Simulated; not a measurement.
# La2Be2As2O2, a composed functional: a self-consistent calculation at fixed positions

Program: an electronic-structure code (development build), plane waves with its own PAW datasets. The cell is a known structure type with other elements put in, at an estimated volume. It was generated, and needn't be a real material.

## Input

Lengths are in Å, energies in eV and positions fractional. Keys for the starting density, mixing and convergence are left out.

```yaml
crystal:
  lattice:
    - [3.98913, 0.0, 0.0]
    - [0.0, 3.98913, 0.0]
    - [0.0, 0.0, 8.870514]
  atoms:
    - { symbol: La, position: [0.25, 0.25, 0.1365] }
    - { symbol: La, position: [0.75, 0.75, 0.8635] }
    - { symbol: Be, position: [0.75, 0.25, 0.5] }
    - { symbol: Be, position: [0.25, 0.75, 0.5] }
    - { symbol: As, position: [0.25, 0.25, 0.6625] }
    - { symbol: As, position: [0.75, 0.75, 0.3375] }
    - { symbol: O, position: [0.75, 0.25, 0.0] }
    - { symbol: O, position: [0.25, 0.75, 0.0] }
kpoints:
  mp_grid: { grid: [3, 3, 1], shift: [0, 0, 0] }
magnetization:
  spin_polarized: false
scf:
  occupations: { method: fermi_dirac }
hamiltonian:
  pseudopotentials: { kind: paw }
  xc: { exchange: pbe, correlation: pbe, exx: { coeff: 0.33 } }
basis:
  ecutwfc: 420
```

## Result

The hybrid ran on the mesh above. Its free energy and density were then corrected to a 5×5×2 mesh, by adding the change that a PBE run showed between the two meshes.

- Free energy: -23555.4021 eV per cell, -2944.4253 eV per atom (its zero depends on the PAW datasets)
- Valence electrons: 68
- k-points at the start of the run: 3
- Spin: not polarised

Electrons near each atom are the smooth valence density's integral over a sphere (radii in Å: La 1.40, Be 1.31, As 1.40, O 0.95). The spheres may overlap, only waves up to 11 Å⁻¹ are summed, and the values aren't ionic charges.

| Atom | Electrons |
|---|---|
| La 1 | 8.26 |
| La 2 | 8.26 |
| Be 3 | 1.63 |
| Be 4 | 1.63 |
| As 5 | 14.19 |
| As 6 | 14.19 |
| O 7 | 5.81 |
| O 8 | 5.81 |

Long-wave Fourier components of the smooth valence density, as its integral over the cell times exp(-iG·r), in electrons:

| h k l | d, Å | Re | Im |
|---|---|---|---|
| 0 0 1 | 8.870 | 5.93 | 0.00 |
| 0 0 2 | 4.435 | -0.10 | 0.00 |
| 0 1 1 | 3.638 | 11.4 | 0.00 |
| 0 1 -1 | 3.638 | -11.4 | 0.00 |
| 1 0 1 | 3.638 | 11.4 | 0.00 |
| 1 0 -1 | 3.638 | -11.4 | 0.00 |
| 0 1 2 | 2.966 | -25.7 | 0.00 |
| 0 1 -2 | 2.966 | 25.7 | 0.00 |
| 1 0 2 | 2.966 | -25.7 | 0.00 |
| 1 0 -2 | 2.966 | 25.7 | 0.00 |
| 0 0 3 | 2.957 | 21.5 | 0.00 |
| 1 1 0 | 2.821 | -16.9 | 0.00 |
| 1 -1 0 | 2.821 | 16.9 | 0.00 |
| 1 1 1 | 2.688 | 13.3 | 0.00 |

This state isn't known to be the ground state.
